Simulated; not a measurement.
# S4Cs2Au2, a composed functional: a self-consistent calculation at fixed positions

Program: an electronic-structure code (development build), plane waves with its own PAW datasets. The cell is a known structure type with other elements put in, then strained and with its atoms displaced. It was generated, and needn't be a real material.

## Input

Lengths are in Å, energies in eV and positions fractional. Keys for the starting density, mixing and convergence are left out.

```yaml
crystal:
  lattice:
    - [0.002634, 0.007792, 5.559998]
    - [7.437803, -0.019531, 0.003465]
    - [3.701258, 6.122766, -2.769698]
  atoms:
    - { symbol: S, position: [0.926589, 0.263141, 0.949804] }
    - { symbol: S, position: [0.919238, 0.723377, 0.96811] }
    - { symbol: Cs, position: [0.289509, 0.659632, 0.669258] }
    - { symbol: Cs, position: [0.661387, 0.328732, 0.388371] }
    - { symbol: Au, position: [0.251255, 0.016072, 0.009038] }
    - { symbol: Au, position: [0.727446, 0.064039, 0.979516] }
    - { symbol: S, position: [0.62793, 0.888501, 0.246428] }
    - { symbol: S, position: [0.34764, 0.137766, 0.703585] }
kpoints:
  mp_grid: { grid: [2, 2, 2], shift: [0, 0, 0] }
magnetization:
  spin_polarized: false
scf:
  occupations: { method: fermi_dirac }
hamiltonian:
  pseudopotentials: { kind: paw }
  xc: { preset: r2scan0, exx: 0.152 }
basis:
  ecutwfc: 500
```

## Result

The hybrid ran on the mesh above. Its free energy and density were then corrected to a 4×3×3 mesh, by adding the change that an r2SCAN run showed between the two meshes.

- Free energy: -41314.9265 eV per cell, -5164.3658 eV per atom (its zero depends on the PAW datasets)
- Valence electrons: 80
- k-points at the start of the run: 8
- Spin: not polarised

Electrons near each atom are the smooth valence density's integral over a sphere (radii in Å: S 1.32, Cs 1.40, Au 1.40). The spheres may overlap, only waves up to 11 Å⁻¹ are summed, and the values aren't ionic charges.

| Atom | Electrons |
|---|---|
| S 1 | 6.56 |
| S 2 | 5.06 |
| Cs 3 | 6.67 |
| Cs 4 | 6.68 |
| Au 5 | 18.36 |
| Au 6 | 19.01 |
| S 7 | 6.03 |
| S 8 | 5.53 |

Long-wave Fourier components of the smooth valence density, as its integral over the cell times exp(-iG·r), in electrons:

| h k l | d, Å | Re | Im |
|---|---|---|---|
| 0 1 0 | 6.376 | 31.2 | -8.97 |
| 0 1 1 | 6.346 | 33.5 | -6.04 |
| 0 0 1 | 6.136 | 33.2 | 5.09 |
| 1 0 0 | 5.070 | -4.49 | 2.87 |
| 1 0 -1 | 5.059 | -1.75 | 0.74 |
| 1 1 0 | 4.455 | 2.84 | 1.02 |
| 1 -1 -1 | 4.451 | -2.53 | 1.56 |
| 0 2 1 | 3.719 | 32.2 | -15.5 |
| 1 -1 0 | 3.612 | -10.5 | -2.82 |
| 1 1 -1 | 3.607 | -0.72 | -3.12 |
| 1 1 1 | 3.604 | -5.27 | -0.36 |
| 1 -1 -2 | 3.594 | -4.61 | -3.12 |
| 0 1 -1 | 3.592 | 26.0 | -4.06 |
| 0 1 2 | 3.576 | 27.4 | -8.69 |

This state isn't known to be the ground state.
